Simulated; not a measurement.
# S7SeY4K2Cu2, r2SCAN: a self-consistent calculation at fixed positions

Program: an electronic-structure code (development build), plane waves with its own PAW datasets. The cell is a crystal's, with a point defect. It was generated, and needn't be a real material.

## Input

Lengths are in Å, energies in eV and positions fractional. Keys for the starting density, mixing and convergence are left out.

```yaml
crystal:
  lattice:
    - [3.913582, -0.023697, -0.035892]
    - [1.996846, -6.590952, -0.012009]
    - [0.124274, 0.012162, -13.708779]
  atoms:
    - { symbol: S, position: [0.225888, 0.468898, 0.364967] }
    - { symbol: S, position: [0.72033, 0.522911, 0.883713] }
    - { symbol: S, position: [0.731621, 0.554259, 0.610044] }
    - { symbol: Se, position: [0.273862, 0.492386, 0.100302] }
    - { symbol: "Y", position: [0.3896, 0.262415, 0.936685] }
    - { symbol: "Y", position: [0.631271, 0.724368, 0.454008] }
    - { symbol: "Y", position: [0.591817, 0.740781, 0.061974] }
    - { symbol: "Y", position: [0.373535, 0.25969, 0.571619] }
    - { symbol: S, position: [0.010045, 0.022911, 0.007059] }
    - { symbol: S, position: [0.063665, 0.005919, 0.515757] }
    - { symbol: K, position: [0.112384, 0.794993, 0.737778] }
    - { symbol: K, position: [0.909684, 0.233461, 0.255056] }
    - { symbol: S, position: [0.440858, 0.082408, 0.759011] }
    - { symbol: S, position: [0.561129, 0.864904, 0.225037] }
    - { symbol: Cu, position: [0.813441, 0.339656, 0.755693] }
    - { symbol: Cu, position: [0.183476, 0.662721, 0.241519] }
kpoints:
  mp_grid: { grid: [5, 3, 2], shift: [0.0, 0.5, 0.5] }
magnetization:
  spin_polarized: false
scf:
  occupations: { method: fermi_dirac, width: 0.1247 }
  lower_state_search: "off"
hamiltonian:
  pseudopotentials: { kind: paw }
  xc: r2scan
basis:
  ecutwfc: 500
```

## Result

- Free energy: -43631.8233 eV per cell, -2726.9890 eV per atom (its zero depends on the PAW datasets)
- Energy extrapolated to zero smearing: -43631.7991 eV per cell
- Valence electrons: 158
- k-points at the start of the run: 15
- Spin: not polarised

Electrons near each atom are the smooth valence density's integral over a sphere (radii in Å: S 1.32, Se 1.40, Y 1.40, K 1.40, Cu 1.40). The spheres may overlap, only waves up to 11 Å⁻¹ are summed, and the values aren't ionic charges.

| Atom | Electrons |
|---|---|
| S 1 | 5.51 |
| S 2 | 5.59 |
| S 3 | 5.54 |
| Se 4 | 15.51 |
| Y 5 | 8.92 |
| Y 6 | 8.87 |
| Y 7 | 9.15 |
| Y 8 | 8.81 |
| S 9 | 5.46 |
| S 10 | 5.49 |
| K 11 | 7.95 |
| K 12 | 7.89 |
| S 13 | 5.42 |
| S 14 | 5.53 |
| Cu 15 | 18.67 |
| Cu 16 | 19.02 |

Long-wave Fourier components of the smooth valence density, as its integral over the cell times exp(-iG·r), in electrons:

| h k l | d, Å | Re | Im |
|---|---|---|---|
| 0 0 1 | 13.707 | 10.7 | -4.04 |
| 0 0 2 | 6.854 | -19.4 | -14.7 |
| 0 1 0 | 6.579 | -30.6 | 0.98 |
| 0 1 -1 | 5.936 | -39.5 | -9.55 |
| 0 1 1 | 5.926 | 23.5 | 7.27 |
| 0 1 -2 | 4.751 | 3.12 | -5.78 |
| 0 1 2 | 4.741 | 17.2 | 6.48 |
| 0 0 3 | 4.569 | -6.69 | -5.96 |
| 1 1 0 | 3.763 | 11.0 | 3.00 |
| 0 1 -3 | 3.756 | 1.70 | -11.1 |
| 0 1 3 | 3.749 | 4.34 | 3.03 |
| 1 0 0 | 3.738 | 0.73 | -11.4 |
| 1 1 1 | 3.645 | 26.3 | 8.56 |
| 1 0 1 | 3.623 | -30.9 | -8.44 |

This state isn't known to be the ground state.
